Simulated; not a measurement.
# SrTiO3, PBE0: a self-consistent calculation at fixed positions

Program: an electronic-structure code (development build), plane waves with its own PAW datasets. The cell is strained, with displaced atoms. It was generated, and needn't be a real material.

## Input

Lengths are in Å, energies in eV and positions fractional. Keys for the starting density, mixing and convergence are left out.

```yaml
crystal:
  lattice:
    - [3.949157, -0.034426, -0.030004]
    - [-0.034426, 3.885584, 0.020274]
    - [-0.030004, 0.020274, 3.895303]
  atoms:
    - { symbol: Sr, position: [0.004048, 0.980151, 0.004461] }
    - { symbol: Ti, position: [0.49891, 0.512544, 0.489899], spin: 1.0 }
    - { symbol: O, position: [0.005867, 0.506052, 0.499636] }
    - { symbol: O, position: [0.48163, 0.985311, 0.520359] }
    - { symbol: O, position: [0.501406, 0.494505, 0.009795] }
kpoints:
  mp_grid: { grid: [3, 3, 3], shift: [0, 0, 0] }
magnetization:
  spin_polarized: true
scf:
  occupations: { method: fermi_dirac }
hamiltonian:
  pseudopotentials: { kind: paw }
  xc: pbe0
basis:
  ecutwfc: 420
```

## Result

The hybrid ran on the mesh above. Its free energy and density were then corrected to a 5×5×5 mesh, by adding the change that a PBE run showed between the two meshes.

- Free energy: -7756.4438 eV per cell, -1551.2888 eV per atom (its zero depends on the PAW datasets)
- Valence electrons: 40
- k-points at the start of the run: 14
- Spin: collinear, with every site's spin moment under 0.01 μB

Electrons near each atom are the smooth valence density's integral over a sphere (radii in Å: Sr 1.40, Ti 1.40, O 0.95). The spheres may overlap, only waves up to 11 Å⁻¹ are summed, and the values aren't ionic charges.

| Atom | Electrons |
|---|---|
| Sr 1 | 8.04 |
| Ti 2 | 12.06 |
| O 3 | 5.78 |
| O 4 | 5.80 |
| O 5 | 5.79 |

Long-wave Fourier components of the smooth valence density, as its integral over the cell times exp(-iG·r), in electrons:

| h k l | d, Å | Re | Im |
|---|---|---|---|
| 1 0 0 | 3.948 | -7.56 | -0.97 |
| 0 0 1 | 3.895 | -7.54 | -0.39 |
| 0 1 0 | 3.885 | -7.62 | 1.93 |
| 1 0 -1 | 2.794 | 6.44 | 0.61 |
| 1 -1 0 | 2.794 | 6.49 | -0.34 |
| 0 1 1 | 2.765 | 6.47 | 0.42 |
| 1 0 1 | 2.752 | 6.44 | 0.66 |
| 1 1 0 | 2.745 | 6.50 | -0.53 |
| 0 1 -1 | 2.737 | 6.42 | -1.86 |
| 1 -1 -1 | 2.290 | 8.39 | 0.10 |
| 1 -1 1 | 2.251 | 8.19 | -2.10 |
| 1 1 -1 | 2.248 | 8.00 | 2.34 |
| 1 1 1 | 2.240 | 8.13 | 0.15 |
| 2 0 0 | 1.974 | 15.8 | 0.36 |

This state isn't known to be the ground state. A hybrid can settle in a wrong state on a partly filled d or f shell, so these values are doubtful.
